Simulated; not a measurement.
# ZnSe, PBEsol with spin-orbit coupling: a self-consistent calculation at fixed positions

Program: an electronic-structure code (development build), plane waves with its own PAW datasets. The cell is a known structure type with other elements put in, at an estimated volume. It was generated, and needn't be a real material.

## Input

Lengths are in Å, energies in eV and positions fractional. Keys for the starting density, mixing and convergence are left out.

```yaml
crystal:
  lattice:
    - [0.0, 2.701989, 2.701989]
    - [2.701989, 0.0, 2.701989]
    - [2.701989, 2.701989, 0.0]
  atoms:
    - { symbol: Zn, position: [0.0, 0.0, 0.0] }
    - { symbol: Se, position: [0.5, 0.5, 0.5] }
kpoints:
  mp_grid: { grid: [6, 6, 6], shift: [0.0, 0.0, 0.0] }
magnetization:
  noncollinear: true
  spin_orbit: true
scf:
  occupations: { method: fermi_dirac }
hamiltonian:
  pseudopotentials: { kind: paw_fr }
  xc: pbesol
basis:
  ecutwfc: 420
```

## Result

- Free energy: -8706.1058 eV per cell, -4353.0529 eV per atom (its zero depends on the PAW datasets)
- Energy extrapolated to zero smearing: -8706.0976 eV per cell
- Valence electrons: 28
- k-points at the start of the run: 16
- Spin: spinor wavefunctions, with every site's spin moment under 0.01 μB

Electrons near each atom are the smooth valence density's integral over a sphere (radii in Å: Zn 1.40, Se 1.40). The spheres may overlap, only waves up to 11 Å⁻¹ are summed, and the values aren't ionic charges.

| Atom | Electrons |
|---|---|
| Zn 1 | 11.09 |
| Se 2 | 15.09 |

Long-wave Fourier components of the smooth valence density, as its integral over the cell times exp(-iG·r), in electrons:

| h k l | d, Å | Re | Im |
|---|---|---|---|
| 0 0 1 | 3.120 | -2.61 | 0.00 |
| 0 1 0 | 3.120 | -2.61 | 0.00 |
| 1 0 0 | 3.120 | -2.61 | 0.00 |
| 1 1 1 | 3.120 | -2.61 | 0.00 |
| 0 1 1 | 2.702 | 18.0 | 0.00 |
| 1 0 1 | 2.702 | 18.0 | 0.00 |
| 1 1 0 | 2.702 | 18.0 | 0.00 |
| 1 1 2 | 1.911 | 13.6 | 0.00 |
| 1 -1 0 | 1.911 | 13.6 | 0.00 |
| 0 1 -1 | 1.911 | 13.6 | 0.00 |
| 1 0 -1 | 1.911 | 13.6 | 0.00 |
| 1 2 1 | 1.911 | 13.6 | 0.00 |
| 2 1 1 | 1.911 | 13.6 | 0.00 |
| 0 2 1 | 1.629 | -0.86 | 0.00 |

This state isn't known to be the ground state.
